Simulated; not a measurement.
# Ca2IPW, r2SCAN: a self-consistent calculation at fixed positions

Program: an electronic-structure code (development build), plane waves with its own PAW datasets. The cell is a crystal's, with a point defect. It was generated, and needn't be a real material.

## Input

Lengths are in Å, energies in eV and positions fractional. Keys for the starting density, mixing and convergence are left out.

```yaml
crystal:
  lattice:
    - [4.518873, -0.0362, -0.010124]
    - [-2.290787, 3.941084, 0.02611]
    - [-2.287261, 1.367472, 7.922337]
  atoms:
    - { symbol: Ca, position: [0.230513, 0.775412, 0.685836] }
    - { symbol: Ca, position: [0.768526, 0.223486, 0.306326] }
    - { symbol: I, position: [0.996722, 0.995962, 0.003155] }
    - { symbol: P, position: [0.506977, 0.501076, 0.499265] }
    - { symbol: W, position: [0.639537, 0.273611, 0.916974] }
kpoints:
  mp_grid: { grid: [5, 5, 3], shift: [0.0, 0.5, 0.5] }
magnetization:
  spin_polarized: false
scf:
  occupations: { method: fermi_dirac }
  lower_state_search: "off"
hamiltonian:
  pseudopotentials: { kind: paw }
  xc: r2scan
basis:
  ecutwfc: 500
```

## Result

- Free energy: -22326.3429 eV per cell, -4465.2686 eV per atom (its zero depends on the PAW datasets)
- Energy extrapolated to zero smearing: -22326.2740 eV per cell
- Valence electrons: 56
- k-points at the start of the run: 38
- Spin: not polarised

Electrons near each atom are the smooth valence density's integral over a sphere (radii in Å: Ca 1.40, I 1.40, P 1.39, W 1.40). The spheres may overlap, only waves up to 11 Å⁻¹ are summed, and the values aren't ionic charges.

| Atom | Electrons |
|---|---|
| Ca 1 | 8.46 |
| Ca 2 | 8.38 |
| I 3 | 15.31 |
| P 4 | 4.37 |
| W 5 | 12.57 |

Long-wave Fourier components of the smooth valence density, as its integral over the cell times exp(-iG·r), in electrons:

| h k l | d, Å | Re | Im |
|---|---|---|---|
| 0 0 1 | 7.910 | 15.4 | 5.86 |
| 0 0 2 | 3.955 | 10.3 | 7.19 |
| 1 -1 -1 | 3.895 | 1.39 | -2.64 |
| 0 1 0 | 3.863 | 10.1 | -8.94 |
| 1 0 0 | 3.838 | 4.78 | 7.57 |
| 0 1 1 | 3.736 | 5.07 | -8.74 |
| 1 -1 0 | 3.731 | -4.35 | -6.95 |
| 1 0 -1 | 3.694 | 0.21 | 9.53 |
| 1 -1 -2 | 3.297 | 15.7 | 1.40 |
| 0 1 -1 | 3.256 | 18.2 | -6.23 |
| 1 0 1 | 3.255 | 15.8 | 3.11 |
| 0 1 2 | 3.039 | 20.4 | -4.43 |
| 1 -1 1 | 3.019 | 13.5 | -7.34 |
| 1 0 -2 | 3.006 | 17.4 | 7.34 |

This state isn't known to be the ground state.
